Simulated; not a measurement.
# Os2As4, PBE with spin-orbit coupling: a self-consistent calculation at fixed positions

Program: an electronic-structure code (development build), plane waves with its own PAW datasets. The cell is strained, with displaced atoms. It was generated, and needn't be a real material.

## Input

Lengths are in Å, energies in eV and positions fractional. Keys for the starting density, mixing and convergence are left out.

```yaml
crystal:
  lattice:
    - [5.339621, 0.002284, -0.005043]
    - [0.002609, 6.093371, -0.010809]
    - [-0.002793, -0.005241, 2.95337]
  atoms:
    - { symbol: Os, position: [0.004182, 0.009803, 0.971691] }
    - { symbol: Os, position: [0.517216, 0.501619, 0.564341] }
    - { symbol: As, position: [0.159877, 0.363797, 0.002154] }
    - { symbol: As, position: [0.805017, 0.661597, 0.00928] }
    - { symbol: As, position: [0.67251, 0.1205, 0.478895] }
    - { symbol: As, position: [0.308453, 0.897952, 0.492794] }
kpoints:
  mp_grid: { grid: [4, 3, 6], shift: [0.0, 0.0, 0.0] }
magnetization:
  noncollinear: true
  spin_orbit: true
scf:
  occupations: { method: fermi_dirac }
hamiltonian:
  pseudopotentials: { kind: paw_fr }
  xc: pbe
basis:
  ecutwfc: 420
```

## Result

- Free energy: -42251.8332 eV per cell, -7041.9722 eV per atom (its zero depends on the PAW datasets)
- Energy extrapolated to zero smearing: -42251.8221 eV per cell
- Valence electrons: 92
- k-points at the start of the run: 38
- Spin: spinor wavefunctions, with every site's spin moment under 0.01 μB

Electrons near each atom are the smooth valence density's integral over a sphere (radii in Å: Os 1.40, As 1.40). The spheres may overlap, only waves up to 11 Å⁻¹ are summed, and the values aren't ionic charges.

| Atom | Electrons |
|---|---|
| Os 1 | 15.64 |
| Os 2 | 15.20 |
| As 3 | 14.42 |
| As 4 | 14.69 |
| As 5 | 14.58 |
| As 6 | 14.69 |

Long-wave Fourier components of the smooth valence density, as the integral over the cell of the density times exp(-iG·r), in electrons:

| h k l | d, Å | Re | Im |
|---|---|---|---|
| 0 1 0 | 6.093 | 4.51 | -0.63 |
| 1 0 0 | 5.340 | 0.71 | 1.69 |
| 1 1 0 | 4.018 | 6.19 | -3.11 |
| 1 -1 0 | 4.014 | 12.6 | -1.21 |
| 0 2 0 | 3.047 | 15.8 | -0.79 |
| 0 0 1 | 2.953 | 0.70 | 2.73 |
| 2 0 0 | 2.670 | -7.41 | -6.10 |
| 0 1 -1 | 2.661 | -9.61 | 3.65 |
| 0 1 1 | 2.654 | -9.94 | -1.52 |
| 1 2 0 | 2.647 | 28.4 | -1.65 |
| 1 -2 0 | 2.645 | -34.8 | -6.47 |
| 1 0 -1 | 2.587 | 29.3 | 1.58 |
| 1 0 1 | 2.582 | 30.8 | -0.83 |
| 2 1 0 | 2.446 | -21.5 | -0.92 |

This state isn't known to be the ground state.
